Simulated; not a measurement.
# S4I4As4, r2SCAN: a self-consistent calculation at fixed positions

Program: an electronic-structure code (development build), plane waves with its own PAW datasets. The cell is a known structure type with other elements put in, then strained and with its atoms displaced. It was generated, and needn't be a real material.

## Input

Lengths are in Å, energies in eV and positions fractional. Keys for the starting density, mixing and convergence are left out.

```yaml
crystal:
  lattice:
    - [8.429945, -0.009144, 0.024973]
    - [-0.004333, 3.999348, 0.029628]
    - [-0.601654, 0.069662, 9.348023]
  atoms:
    - { symbol: S, position: [0.095869, 0.029114, 0.178034] }
    - { symbol: S, position: [0.396652, 0.543822, 0.31282] }
    - { symbol: S, position: [0.902983, 0.972673, 0.828091] }
    - { symbol: S, position: [0.590947, 0.470181, 0.678098] }
    - { symbol: I, position: [0.279661, 0.490847, 0.918049] }
    - { symbol: I, position: [0.22752, 0.020898, 0.584941] }
    - { symbol: I, position: [0.729565, 0.49453, 0.083318] }
    - { symbol: I, position: [0.777281, 0.012281, 0.418831] }
    - { symbol: As, position: [0.363627, 0.13535, 0.140127] }
    - { symbol: As, position: [0.142159, 0.634809, 0.359531] }
    - { symbol: As, position: [0.645531, 0.85329, 0.858846] }
    - { symbol: As, position: [0.859093, 0.361631, 0.642152] }
kpoints:
  mp_grid: { grid: [2, 5, 2], shift: [0.0, 0.5, 0.5] }
magnetization:
  spin_polarized: false
scf:
  occupations: { method: fermi_dirac }
  lower_state_search: "off"
hamiltonian:
  pseudopotentials: { kind: paw }
  xc: r2scan
basis:
  ecutwfc: 500
```

## Result

- Free energy: -53195.2488 eV per cell, -4432.9374 eV per atom (its zero depends on the PAW datasets)
- Energy extrapolated to zero smearing: -53195.2487 eV per cell
- Valence electrons: 152
- k-points at the start of the run: 10
- Spin: not polarised

Electrons near each atom are the smooth valence density's integral over a sphere (radii in Å: S 1.32, I 1.40, As 1.40). The spheres may overlap, only waves up to 11 Å⁻¹ are summed, and the values aren't ionic charges.

| Atom | Electrons |
|---|---|
| S 1 | 5.30 |
| S 2 | 5.37 |
| S 3 | 5.34 |
| S 4 | 5.29 |
| I 5 | 15.12 |
| I 6 | 15.08 |
| I 7 | 15.11 |
| I 8 | 15.11 |
| As 9 | 13.97 |
| As 10 | 13.99 |
| As 11 | 14.03 |
| As 12 | 13.94 |

Long-wave Fourier components of the smooth valence density, as its integral over the cell times exp(-iG·r), in electrons:

| h k l | d, Å | Re | Im |
|---|---|---|---|
| 0 0 1 | 9.349 | 0.61 | 0.15 |
| 1 0 0 | 8.414 | -0.07 | 0.20 |
| 1 0 -1 | 6.454 | -9.18 | 0.67 |
| 1 0 1 | 6.072 | -35.2 | 0.18 |
| 0 0 2 | 4.675 | 6.82 | -0.54 |
| 2 0 0 | 4.207 | -52.3 | 2.62 |
| 1 0 -2 | 4.197 | 0.61 | -0.19 |
| 0 1 0 | 3.999 | -0.53 | -3.06 |
| 1 0 2 | 3.984 | -0.02 | 1.06 |
| 2 0 -1 | 3.928 | 0.14 | 1.59 |
| 2 0 1 | 3.752 | 0.28 | 0.48 |
| 0 1 1 | 3.697 | -16.2 | 1.36 |
| 0 1 -1 | 3.657 | -17.2 | 1.45 |
| 1 -1 0 | 3.614 | 0.92 | 0.55 |

This state isn't known to be the ground state.
